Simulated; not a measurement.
# TiNaS2, PBE with spin-orbit coupling: a self-consistent calculation at fixed positions

Program: an electronic-structure code (development build), plane waves with its own PAW datasets. The cell is strained, with displaced atoms. It was generated, and needn't be a real material.

## Input

Lengths are in Å, energies in eV and positions fractional. Keys for the starting density, mixing and convergence are left out.

```yaml
crystal:
  lattice:
    - [1.699757, 2.975907, 0.006229]
    - [-1.703105, 2.97784, 0.001421]
    - [-1.692481, 1.001989, 6.824516]
  atoms:
    - { symbol: Ti, position: [0.018845, 0.977459, 0.999319], spin: 1, spin_axis: [-0.2383, 0.14108, 0.96089] }
    - { symbol: Na, position: [0.504463, 0.007334, 0.506889] }
    - { symbol: S, position: [0.288138, 0.435162, 0.824003] }
    - { symbol: S, position: [0.725136, 0.554699, 0.181444] }
kpoints:
  mp_grid: { grid: [6, 6, 3], shift: [0.0, 0.5, 0.0] }
magnetization:
  noncollinear: true
  spin_orbit: true
scf:
  occupations: { method: fermi_dirac }
hamiltonian:
  pseudopotentials: { kind: paw_fr }
  xc: pbe
basis:
  ecutwfc: 420
```

## Result

- Free energy: -5794.8420 eV per cell, -1448.7105 eV per atom (its zero depends on the PAW datasets)
- Energy extrapolated to zero smearing: -5794.7983 eV per cell
- Valence electrons: 33
- k-points at the start of the run: 108
- Spin: spinor wavefunctions, with every site's spin moment under 0.01 μB

Electrons near each atom are the smooth valence density's integral over a sphere (radii in Å: Ti 1.40, Na 1.40, S 1.32). The spheres may overlap, only waves up to 11 Å⁻¹ are summed, and the values aren't ionic charges.

| Atom | Electrons |
|---|---|
| Ti 1 | 11.58 |
| Na 2 | 8.27 |
| S 3 | 5.65 |
| S 4 | 5.61 |

Long-wave Fourier components of the smooth valence density, as its integral over the cell times exp(-iG·r), in electrons:

| h k l | d, Å | Re | Im |
|---|---|---|---|
| 0 0 1 | 6.826 | 6.92 | 0.32 |
| 0 0 2 | 3.413 | 10.8 | -0.39 |
| 1 1 0 | 2.945 | -0.28 | 0.67 |
| 0 1 1 | 2.925 | 0.18 | 1.64 |
| 1 0 0 | 2.924 | -0.47 | -0.63 |
| 1 1 1 | 2.861 | 8.76 | -0.44 |
| 0 1 0 | 2.841 | 8.89 | 0.56 |
| 1 0 -1 | 2.834 | 8.73 | -0.65 |
| 1 1 -1 | 2.571 | 15.8 | -0.05 |
| 1 0 1 | 2.562 | 15.6 | -1.35 |
| 0 1 2 | 2.558 | 15.8 | 0.13 |
| 1 1 2 | 2.411 | -2.11 | 1.25 |
| 0 1 -1 | 2.398 | -2.47 | 0.74 |
| 1 0 -2 | 2.391 | -2.14 | -1.10 |

This state isn't known to be the ground state.
